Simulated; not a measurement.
# Hf2Ir4, r2SCAN: a self-consistent calculation at fixed positions

Program: an electronic-structure code (development build), plane waves with its own PAW datasets. The cell is disordered. It was generated, and needn't be a real material.

## Input

Lengths are in Å, energies in eV and positions fractional. Keys for the starting density, mixing and convergence are left out.

```yaml
crystal:
  lattice:
    - [4.672983, -0.31134, 0.500062]
    - [0.00421, 4.209219, 0.668504]
    - [0.452725, 0.317374, 5.287656]
  atoms:
    - { symbol: Hf, position: [0.616346, 0.795984, 0.192257] }
    - { symbol: Hf, position: [0.227704, 0.893964, 0.835952] }
    - { symbol: Ir, position: [0.975486, 0.322574, 0.067864] }
    - { symbol: Ir, position: [0.743409, 0.680223, 0.715446] }
    - { symbol: Ir, position: [0.164497, 0.439343, 0.511338] }
    - { symbol: Ir, position: [0.670534, 0.234725, 0.502891] }
kpoints:
  mp_grid: { grid: [4, 4, 4], shift: [0.0, 0.0, 0.0] }
magnetization:
  spin_polarized: false
scf:
  occupations: { method: fermi_dirac }
  lower_state_search: "off"
hamiltonian:
  pseudopotentials: { kind: paw }
  xc: r2scan
basis:
  ecutwfc: 500
```

## Result

- Free energy: -79260.2399 eV per cell, -13210.0400 eV per atom (its zero depends on the PAW datasets)
- Energy extrapolated to zero smearing: -79260.1483 eV per cell
- Valence electrons: 120
- k-points at the start of the run: 36
- Spin: not polarised

Electrons near each atom are the smooth valence density's integral over a sphere (radii in Å: Hf 1.40, Ir 1.40). The spheres may overlap, only waves up to 11 Å⁻¹ are summed, and the values aren't ionic charges.

| Atom | Electrons |
|---|---|
| Hf 1 | 24.30 |
| Hf 2 | 24.46 |
| Ir 3 | 16.40 |
| Ir 4 | 16.59 |
| Ir 5 | 16.38 |
| Ir 6 | 16.70 |

Long-wave Fourier components of the smooth valence density, as its integral over the cell times exp(-iG·r), in electrons:

| h k l | d, Å | Re | Im |
|---|---|---|---|
| 0 0 1 | 5.086 | 1.09 | 7.44 |
| 1 0 0 | 4.608 | 0.16 | 8.72 |
| 0 1 0 | 4.145 | 0.53 | 15.2 |
| 1 0 1 | 3.819 | 25.7 | 4.66 |
| 0 1 1 | 3.646 | 8.72 | 21.4 |
| 1 -1 0 | 3.232 | -8.90 | 11.7 |
| 1 0 -1 | 3.117 | -11.7 | -15.9 |
| 1 1 1 | 2.953 | 1.91 | -11.8 |
| 1 1 0 | 2.951 | -13.4 | -23.3 |
| 0 1 -1 | 2.905 | 19.1 | 10.4 |
| 1 -1 -1 | 2.774 | -30.5 | 3.66 |
| 1 -1 1 | 2.684 | 32.7 | -3.39 |
| 0 0 2 | 2.543 | -4.40 | -7.64 |
| 1 0 2 | 2.444 | 36.0 | -3.58 |

This state isn't known to be the ground state.
